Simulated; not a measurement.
# F6Rb2Th, a composed functional: a self-consistent calculation at fixed positions

Program: an electronic-structure code (development build), plane waves with its own PAW datasets. The cell is strained, with displaced atoms. It was generated, and needn't be a real material.

## Input

Lengths are in Å, energies in eV and positions fractional. Keys for the starting density, mixing and convergence are left out.

```yaml
crystal:
  lattice:
    - [3.195664, 5.985825, 0.076063]
    - [-3.508671, 6.16654, -0.01047]
    - [0.048382, 0.021174, 3.910425]
  atoms:
    - { symbol: F, position: [0.221591, 0.786429, 0.47957] }
    - { symbol: F, position: [0.788402, 0.021492, 0.498646] }
    - { symbol: F, position: [0.982756, 0.222101, 0.464196] }
    - { symbol: Rb, position: [0.323153, 0.34568, 0.515526] }
    - { symbol: Rb, position: [0.656582, 0.674688, 0.502574] }
    - { symbol: F, position: [0.626593, 0.382157, 0.995171] }
    - { symbol: F, position: [0.359815, 0.013584, 0.001606] }
    - { symbol: F, position: [0.980492, 0.634713, 0.995834] }
    - { symbol: Th, position: [0.005989, 0.99001, 0.010293] }
kpoints:
  mp_grid: { grid: [3, 3, 5], shift: [0.5, 0.5, 0.0] }
magnetization:
  spin_polarized: false
scf:
  occupations: { method: fermi_dirac }
  lower_state_search: "off"
hamiltonian:
  pseudopotentials: { kind: paw }
  xc: { exchange: { pbe: 0.62, slater: 0.38 }, correlation: vwn5 }
basis:
  ecutwfc: 420
```

## Result

- Free energy: -24544.8586 eV per cell, -2727.2065 eV per atom (its zero depends on the PAW datasets)
- Energy extrapolated to zero smearing: -24544.8586 eV per cell
- Valence electrons: 72
- k-points at the start of the run: 23
- Spin: not polarised

Electrons near each atom are the smooth valence density's integral over a sphere (radii in Å: F 0.96, Rb 1.40, Th 1.40). The spheres may overlap, only waves up to 11 Å⁻¹ are summed, and the values aren't ionic charges.

| Atom | Electrons |
|---|---|
| F 1 | 6.75 |
| F 2 | 6.74 |
| F 3 | 6.72 |
| Rb 4 | 7.48 |
| Rb 5 | 7.49 |
| F 6 | 6.67 |
| F 7 | 6.67 |
| F 8 | 6.67 |
| Th 9 | 8.35 |

Long-wave Fourier components of the smooth valence density, as its integral over the cell times exp(-iG·r), in electrons:

| h k l | d, Å | Re | Im |
|---|---|---|---|
| 1 1 0 | 6.069 | 9.41 | -1.10 |
| 0 1 0 | 5.999 | 7.62 | -0.11 |
| 1 0 0 | 5.736 | 8.26 | 0.36 |
| 0 0 1 | 3.909 | -5.05 | -1.70 |
| 1 2 0 | 3.547 | 5.16 | -5.78 |
| 2 1 0 | 3.385 | 3.26 | 6.44 |
| 1 -1 0 | 3.348 | 3.41 | -5.57 |
| 1 1 1 | 3.304 | -4.68 | -1.74 |
| 0 1 -1 | 3.301 | -0.86 | 1.97 |
| 1 0 1 | 3.273 | -1.30 | -2.00 |
| 1 1 -1 | 3.269 | -1.34 | 1.42 |
| 0 1 1 | 3.250 | -1.47 | -0.67 |
| 1 0 -1 | 3.190 | -0.68 | 1.78 |
| 2 2 0 | 3.035 | 2.40 | -0.10 |

This state isn't known to be the ground state.
